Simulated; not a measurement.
# F2S2La2, PBE: a self-consistent calculation at fixed positions

Program: an electronic-structure code (development build), plane waves with its own PAW datasets. The cell is a known structure type with other elements put in, then strained and with its atoms displaced. It was generated, and needn't be a real material.

## Input

Lengths are in Å, energies in eV and positions fractional. Keys for the starting density, mixing and convergence are left out.

```yaml
crystal:
  lattice:
    - [3.863185, 0.008055, 0.042807]
    - [0.008055, 4.213415, -0.031581]
    - [0.074502, -0.054965, 6.916475]
  atoms:
    - { symbol: F, position: [0.744857, 0.247627, 0.005004] }
    - { symbol: F, position: [0.260271, 0.756351, 0.003096] }
    - { symbol: S, position: [0.24611, 0.246514, 0.645819] }
    - { symbol: S, position: [0.754068, 0.758008, 0.359815] }
    - { symbol: La, position: [0.252299, 0.26064, 0.240836] }
    - { symbol: La, position: [0.745216, 0.748287, 0.767835] }
kpoints:
  mp_grid: { grid: [5, 4, 3], shift: [0.0, 0.0, 0.0] }
magnetization:
  spin_polarized: false
scf:
  occupations: { method: fermi_dirac }
  lower_state_search: "off"
hamiltonian:
  pseudopotentials: { kind: paw }
  xc: pbe
total_charge: 1
basis:
  ecutwfc: 420
```

## Result

- Free energy: -15942.9651 eV per cell, -2657.1609 eV per atom (its zero depends on the PAW datasets)
- Energy extrapolated to zero smearing: -15942.9028 eV per cell
- Valence electrons: 47
- k-points at the start of the run: 31
- Spin: not polarised

Electrons near each atom are the smooth valence density's integral over a sphere (radii in Å: F 0.96, S 1.32, La 1.40). The spheres may overlap, only waves up to 11 Å⁻¹ are summed, and the values aren't ionic charges.

| Atom | Electrons |
|---|---|
| F 1 | 6.68 |
| F 2 | 6.68 |
| S 3 | 5.25 |
| S 4 | 5.25 |
| La 5 | 8.06 |
| La 6 | 8.05 |

Long-wave Fourier components of the smooth valence density, as its integral over the cell times exp(-iG·r), in electrons:

| h k l | d, Å | Re | Im |
|---|---|---|---|
| 0 0 1 | 6.915 | 8.42 | -0.27 |
| 0 1 0 | 4.213 | 0.15 | 0.00 |
| 1 0 0 | 3.862 | -0.66 | 0.01 |
| 0 1 -1 | 3.623 | 5.24 | -0.02 |
| 0 1 1 | 3.573 | -4.83 | 0.40 |
| 0 0 2 | 3.457 | 0.58 | -0.02 |
| 1 0 1 | 3.404 | -5.27 | 0.12 |
| 1 0 -1 | 3.341 | 3.76 | 0.24 |
| 1 1 0 | 2.853 | -1.50 | -0.09 |
| 1 -1 0 | 2.841 | 1.42 | 0.36 |
| 0 1 -2 | 2.693 | 5.86 | 0.14 |
| 1 -1 1 | 2.653 | -12.1 | 0.32 |
| 0 1 2 | 2.652 | -4.72 | 0.26 |
| 1 1 1 | 2.643 | 12.8 | -0.63 |

This state isn't known to be the ground state.
